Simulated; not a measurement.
# Pt4H4, r2SCAN: a self-consistent calculation at fixed positions

Program: an electronic-structure code (development build), plane waves with its own PAW datasets. The cell is a crystal's, with a point defect. It was generated, and needn't be a real material.

## Input

Lengths are in Å, energies in eV and positions fractional. Keys for the starting density, mixing and convergence are left out.

```yaml
crystal:
  lattice:
    - [4.709385, 2.740631, -0.041305]
    - [-1.673421, 2.920116, -0.047334]
    - [0.003999, -0.070194, 4.448324]
  atoms:
    - { symbol: Pt, position: [0.989582, 0.986504, 0.013312] }
    - { symbol: H, position: [0.507266, 0.49898, 0.013968] }
    - { symbol: Pt, position: [0.003657, 0.999537, 0.498991] }
    - { symbol: Pt, position: [0.496727, 0.495373, 0.498395] }
    - { symbol: H, position: [0.17107, 0.488727, 0.239289] }
    - { symbol: H, position: [0.659594, 0.992017, 0.249256] }
    - { symbol: H, position: [0.327899, 0.994096, 0.749743] }
    - { symbol: Pt, position: [0.839289, 0.493887, 0.770182] }
kpoints:
  mp_grid: { grid: [4, 5, 4], shift: [0.5, 0.0, 0.0] }
magnetization:
  spin_polarized: true
scf:
  occupations: { method: fermi_dirac, width: 0.101 }
hamiltonian:
  pseudopotentials: { kind: paw }
  xc: r2scan
total_charge: -1
basis:
  ecutwfc: 500
```

## Result

- Free energy: -50178.5968 eV per cell, -6272.3246 eV per atom (its zero depends on the PAW datasets)
- Energy extrapolated to zero smearing: -50178.5363 eV per cell
- Valence electrons: 77
- k-points at the start of the run: 40
- Spin: collinear, with every site's spin moment under 0.01 μB

Electrons near each atom are the smooth valence density's integral over a sphere (radii in Å: Pt 1.40, H 0.66). The spheres may overlap, only waves up to 11 Å⁻¹ are summed, and the values aren't ionic charges.

| Atom | Electrons |
|---|---|
| Pt 1 | 18.72 |
| H 2 | 0.56 |
| Pt 3 | 18.38 |
| Pt 4 | 17.32 |
| H 5 | 0.60 |
| H 6 | 0.55 |
| H 7 | 0.55 |
| Pt 8 | 18.95 |

Long-wave Fourier components of the smooth valence density, as its integral over the cell times exp(-iG·r), in electrons:

| h k l | d, Å | Re | Im |
|---|---|---|---|
| 1 0 0 | 5.448 | 21.9 | 12.5 |
| 0 0 1 | 4.447 | -11.6 | 11.7 |
| 1 0 -1 | 3.470 | 21.9 | -2.67 |
| 1 0 1 | 3.421 | 2.73 | 7.82 |
| 0 1 0 | 3.365 | -0.06 | 0.24 |
| 1 1 0 | 2.871 | 25.7 | -6.73 |
| 1 -1 0 | 2.855 | 25.1 | -8.61 |
| 2 0 0 | 2.724 | 25.0 | 9.61 |
| 0 1 -1 | 2.720 | 7.49 | 11.0 |
| 0 1 1 | 2.647 | 8.05 | -8.65 |
| 1 1 -1 | 2.447 | -17.7 | 5.00 |
| 1 -1 1 | 2.420 | -0.33 | -6.26 |
| 1 -1 -1 | 2.385 | -16.7 | 4.67 |
| 1 1 1 | 2.378 | 0.13 | -4.58 |

This state isn't known to be the ground state.
